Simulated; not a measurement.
# F5ZnSe, r2SCAN: a self-consistent calculation at fixed positions

Program: an electronic-structure code (development build), plane waves with its own PAW datasets. The cell is a known structure type with other elements put in, at an estimated volume. It was generated, and needn't be a real material.

## Input

Lengths are in Å, energies in eV and positions fractional. Keys for the starting density, mixing and convergence are left out.

```yaml
crystal:
  lattice:
    - [3.756604, 0.0, 0.0]
    - [0.0, 3.756604, 0.0]
    - [0.0, 0.0, 6.597918]
  atoms:
    - { symbol: F, position: [0.5, 0.0, 0.7262] }
    - { symbol: F, position: [0.0, 0.5, 0.7262] }
    - { symbol: F, position: [0.5, 0.0, 0.2738] }
    - { symbol: F, position: [0.0, 0.5, 0.2738] }
    - { symbol: F, position: [0.0, 0.0, 0.0] }
    - { symbol: Zn, position: [0.5, 0.5, 0.0] }
    - { symbol: Se, position: [0.0, 0.0, 0.5] }
kpoints:
  mp_grid: { grid: [5, 5, 3], shift: [0.5, 0.5, 0.0] }
magnetization:
  spin_polarized: false
scf:
  occupations: { method: fermi_dirac }
  lower_state_search: "off"
hamiltonian:
  pseudopotentials: { kind: paw }
  xc: r2scan
basis:
  ecutwfc: 500
```

## Result

- Free energy: -12845.4550 eV per cell, -1835.0650 eV per atom (its zero depends on the PAW datasets)
- Energy extrapolated to zero smearing: -12845.3731 eV per cell
- Valence electrons: 63
- k-points at the start of the run: 12
- Spin: not polarised

Electrons near each atom are the smooth valence density's integral over a sphere (radii in Å: F 0.96, Zn 1.40, Se 1.40). The spheres may overlap, only waves up to 11 Å⁻¹ are summed, and the values aren't ionic charges.

| Atom | Electrons |
|---|---|
| F 1 | 6.58 |
| F 2 | 6.58 |
| F 3 | 6.58 |
| F 4 | 6.58 |
| F 5 | 6.63 |
| Zn 6 | 10.29 |
| Se 7 | 14.10 |

Long-wave Fourier components of the smooth valence density, as its integral over the cell times exp(-iG·r), in electrons:

| h k l | d, Å | Re | Im |
|---|---|---|---|
| 0 0 1 | 6.598 | -0.75 | 0.00 |
| 0 1 0 | 3.757 | 8.86 | 0.00 |
| 1 0 0 | 3.757 | 8.86 | 0.00 |
| 0 0 2 | 3.299 | 3.70 | 0.00 |
| 0 1 1 | 3.264 | -13.9 | 0.00 |
| 0 1 -1 | 3.264 | -13.9 | 0.00 |
| 1 0 1 | 3.264 | -13.9 | 0.00 |
| 1 0 -1 | 3.264 | -13.9 | 0.00 |
| 1 1 0 | 2.656 | 2.42 | 0.00 |
| 1 -1 0 | 2.656 | 2.42 | 0.00 |
| 0 1 2 | 2.479 | 6.74 | 0.00 |
| 0 1 -2 | 2.479 | 6.74 | 0.00 |
| 1 0 2 | 2.479 | 6.74 | 0.00 |
| 1 0 -2 | 2.479 | 6.74 | 0.00 |

This state isn't known to be the ground state.
